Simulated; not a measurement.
# Br2F2Zn2P2, PBE: a self-consistent calculation at fixed positions

Program: an electronic-structure code (development build), plane waves with its own PAW datasets. The cell is a known structure type with other elements put in, at an estimated volume. It was generated, and needn't be a real material.

## Input

Lengths are in Å, energies in eV and positions fractional. Keys for the starting density, mixing and convergence are left out.

```yaml
crystal:
  lattice:
    - [4.09242, 0.0, 0.0]
    - [0.0, 4.09242, 0.0]
    - [0.0, 0.0, 9.147463]
  atoms:
    - { symbol: Br, position: [0.25, 0.25, 0.3424] }
    - { symbol: Br, position: [0.75, 0.75, 0.6576] }
    - { symbol: F, position: [0.25, 0.75, 0.5] }
    - { symbol: F, position: [0.75, 0.25, 0.5] }
    - { symbol: Zn, position: [0.25, 0.75, 0.0] }
    - { symbol: Zn, position: [0.75, 0.25, 0.0] }
    - { symbol: P, position: [0.75, 0.75, 0.1642] }
    - { symbol: P, position: [0.25, 0.25, 0.8358] }
kpoints:
  mp_grid: { grid: [5, 5, 2], shift: [0.5, 0.5, 0.5] }
magnetization:
  spin_polarized: false
scf:
  occupations: { method: fermi_dirac, width: 0.064 }
  lower_state_search: "off"
hamiltonian:
  pseudopotentials: { kind: paw }
  xc: pbe
basis:
  ecutwfc: 420
```

## Result

- Free energy: -15325.2428 eV per cell, -1915.6553 eV per atom (its zero depends on the PAW datasets)
- Energy extrapolated to zero smearing: -15325.1988 eV per cell
- Valence electrons: 62
- k-points at the start of the run: 6
- Spin: not polarised

Electrons near each atom are the smooth valence density's integral over a sphere (radii in Å: Br 1.40, F 0.96, Zn 1.40, P 1.39). The spheres may overlap, only waves up to 11 Å⁻¹ are summed, and the values aren't ionic charges.

| Atom | Electrons |
|---|---|
| Br 1 | 5.67 |
| Br 2 | 5.67 |
| F 3 | 6.53 |
| F 4 | 6.53 |
| Zn 5 | 11.21 |
| Zn 6 | 11.21 |
| P 7 | 4.16 |
| P 8 | 4.16 |

Long-wave Fourier components of the smooth valence density, as its integral over the cell times exp(-iG·r), in electrons:

| h k l | d, Å | Re | Im |
|---|---|---|---|
| 0 0 1 | 9.148 | 6.68 | 0.00 |
| 0 0 2 | 4.574 | 26.0 | 0.00 |
| 0 1 1 | 3.736 | -2.13 | 0.00 |
| 0 1 -1 | 3.736 | 2.13 | 0.00 |
| 1 0 1 | 3.736 | -2.13 | 0.00 |
| 1 0 -1 | 3.736 | 2.13 | 0.00 |
| 0 1 2 | 3.050 | 8.23 | 0.00 |
| 0 1 -2 | 3.050 | -8.23 | 0.00 |
| 1 0 2 | 3.050 | 8.23 | 0.00 |
| 1 0 -2 | 3.050 | -8.23 | 0.00 |
| 0 0 3 | 3.049 | 8.04 | 0.00 |
| 1 1 0 | 2.894 | 18.9 | 0.00 |
| 1 -1 0 | 2.894 | -18.9 | 0.00 |
| 1 1 1 | 2.759 | 6.67 | 0.00 |

This state isn't known to be the ground state.
